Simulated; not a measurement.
# Rh2La2In4, PBE with spin-orbit coupling: a self-consistent calculation at fixed positions

Program: an electronic-structure code (development build), plane waves with its own PAW datasets. The cell matches entry 7222787 of the Crystallography Open Database, at 0.989 times its volume per atom.

## Input

Lengths are in Å, energies in eV and positions fractional. Keys for the starting density, mixing and convergence are left out.

```yaml
crystal:
  lattice:
    - [4.464919, 0.0, 0.0]
    - [2.23246, -5.108955, 0.0]
    - [0.0, 0.0, -7.920699]
  atoms:
    - { symbol: Rh, position: [0.78927, 0.42146, 0.75], spin: 1, spin_axis: [0.0, 0.0, -1.0] }
    - { symbol: Rh, position: [0.21073, 0.57854, 0.25], spin: 1, spin_axis: [0.0, 0.0, -1.0] }
    - { symbol: La, position: [0.06437, 0.87126, 0.75] }
    - { symbol: La, position: [0.93563, 0.12874, 0.25] }
    - { symbol: In, position: [0.35174, 0.29652, 0.94903] }
    - { symbol: In, position: [0.64826, 0.70348, 0.44903] }
    - { symbol: In, position: [0.64826, 0.70348, 0.05097] }
    - { symbol: In, position: [0.35174, 0.29652, 0.55097] }
kpoints:
  mp_grid: { grid: [5, 4, 3], shift: [0.5, 0.0, 0.5] }
magnetization:
  noncollinear: true
  spin_orbit: true
scf:
  occupations: { method: fermi_dirac }
hamiltonian:
  pseudopotentials: { kind: paw_fr }
  xc: pbe
basis:
  ecutwfc: 420
```

## Result

- Free energy: -47724.4402 eV per cell, -5965.5550 eV per atom (its zero depends on the PAW datasets)
- Energy extrapolated to zero smearing: -47724.3716 eV per cell
- Valence electrons: 108
- k-points at the start of the run: 22
- Spin: spinor wavefunctions, with every site's spin moment under 0.01 μB

Electrons near each atom are the smooth valence density's integral over a sphere (radii in Å: Rh 1.40, La 1.40, In 1.40). The spheres may overlap, only waves up to 11 Å⁻¹ are summed, and the values aren't ionic charges.

| Atom | Electrons |
|---|---|
| Rh 1 | 16.34 |
| Rh 2 | 16.34 |
| La 3 | 8.28 |
| La 4 | 8.28 |
| In 5 | 11.60 |
| In 6 | 11.60 |
| In 7 | 11.60 |
| In 8 | 11.60 |

Long-wave Fourier components of the smooth valence density, as its integral over the cell times exp(-iG·r), in electrons:

| h k l | d, Å | Re | Im |
|---|---|---|---|
| 0 1 0 | 5.109 | -27.3 | 0.00 |
| 0 1 1 | 4.293 | 15.2 | 0.00 |
| 0 1 -1 | 4.293 | -15.2 | 0.00 |
| 1 0 0 | 4.091 | -4.94 | 0.00 |
| 1 1 0 | 4.091 | -4.94 | 0.00 |
| 0 0 2 | 3.960 | -8.07 | 0.00 |
| 1 0 1 | 3.635 | -10.9 | 0.00 |
| 1 0 -1 | 3.635 | 10.9 | 0.00 |
| 1 1 1 | 3.635 | 10.9 | 0.00 |
| 1 1 -1 | 3.635 | -10.9 | 0.00 |
| 0 1 2 | 3.130 | 6.50 | 0.00 |
| 0 1 -2 | 3.130 | 6.50 | 0.00 |
| 1 0 2 | 2.846 | -25.5 | 0.00 |
| 1 0 -2 | 2.846 | -25.5 | 0.00 |

This state isn't known to be the ground state.
